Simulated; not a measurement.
# Pr, PBE: a self-consistent calculation at fixed positions

Program: an electronic-structure code (development build), plane waves with its own PAW datasets. The cell is a known structure type with other elements put in, then strained and with its atoms displaced. It was generated, and needn't be a real material.

## Input

Lengths are in Å, energies in eV and positions fractional. Keys for the starting density, mixing and convergence are left out.

```yaml
crystal:
  lattice:
    - [-1.98003, 2.027387, 2.052954]
    - [2.069028, -2.00489, 2.119454]
    - [2.022707, 2.047566, -2.030457]
  atoms:
    - { symbol: Pr, position: [0.945923, 0.990202, 0.093083] }
kpoints:
  mp_grid: { grid: [6, 6, 6], shift: [0.5, 0.5, 0.0] }
magnetization:
  spin_polarized: false
scf:
  occupations: { method: fermi_dirac }
  lower_state_search: "off"
hamiltonian:
  pseudopotentials: { kind: paw }
  xc: pbe
basis:
  ecutwfc: 420
```

## Result

- Free energy: -6933.8847 eV per cell, -6933.8847 eV per atom (its zero depends on the PAW datasets)
- Energy extrapolated to zero smearing: -6933.6806 eV per cell
- Valence electrons: 13
- k-points at the start of the run: 108
- Spin: not polarised

Electrons near each atom are the smooth valence density's integral over a sphere (radii in Å: Pr 1.40). The spheres may overlap, only waves up to 11 Å⁻¹ are summed, and the values aren't ionic charges.

| Atom | Electrons |
|---|---|
| Pr 1 | 10.45 |

Long-wave Fourier components of the smooth valence density, as its integral over the cell times exp(-iG·r), in electrons:

| h k l | d, Å | Re | Im |
|---|---|---|---|
| 0 1 0 | 2.984 | 5.49 | 0.34 |
| 1 0 0 | 2.929 | 5.05 | 1.78 |
| 0 0 1 | 2.916 | 4.43 | -2.94 |
| 0 1 -1 | 2.899 | 4.21 | 3.18 |
| 1 0 -1 | 2.858 | 3.11 | 4.12 |
| 1 -1 0 | 2.857 | 4.96 | 1.42 |
| 1 1 -1 | 2.085 | 1.56 | 2.36 |
| 1 -1 -1 | 2.044 | 1.75 | 2.04 |
| 1 -1 1 | 2.037 | 2.54 | -0.80 |
| 1 1 0 | 1.727 | 1.30 | 0.55 |
| 0 1 1 | 1.713 | 1.17 | -0.67 |
| 0 2 -1 | 1.702 | 0.99 | 0.85 |
| 1 0 1 | 1.700 | 1.26 | -0.32 |
| 1 -2 0 | 1.683 | 1.20 | 0.26 |

This state isn't known to be the ground state.
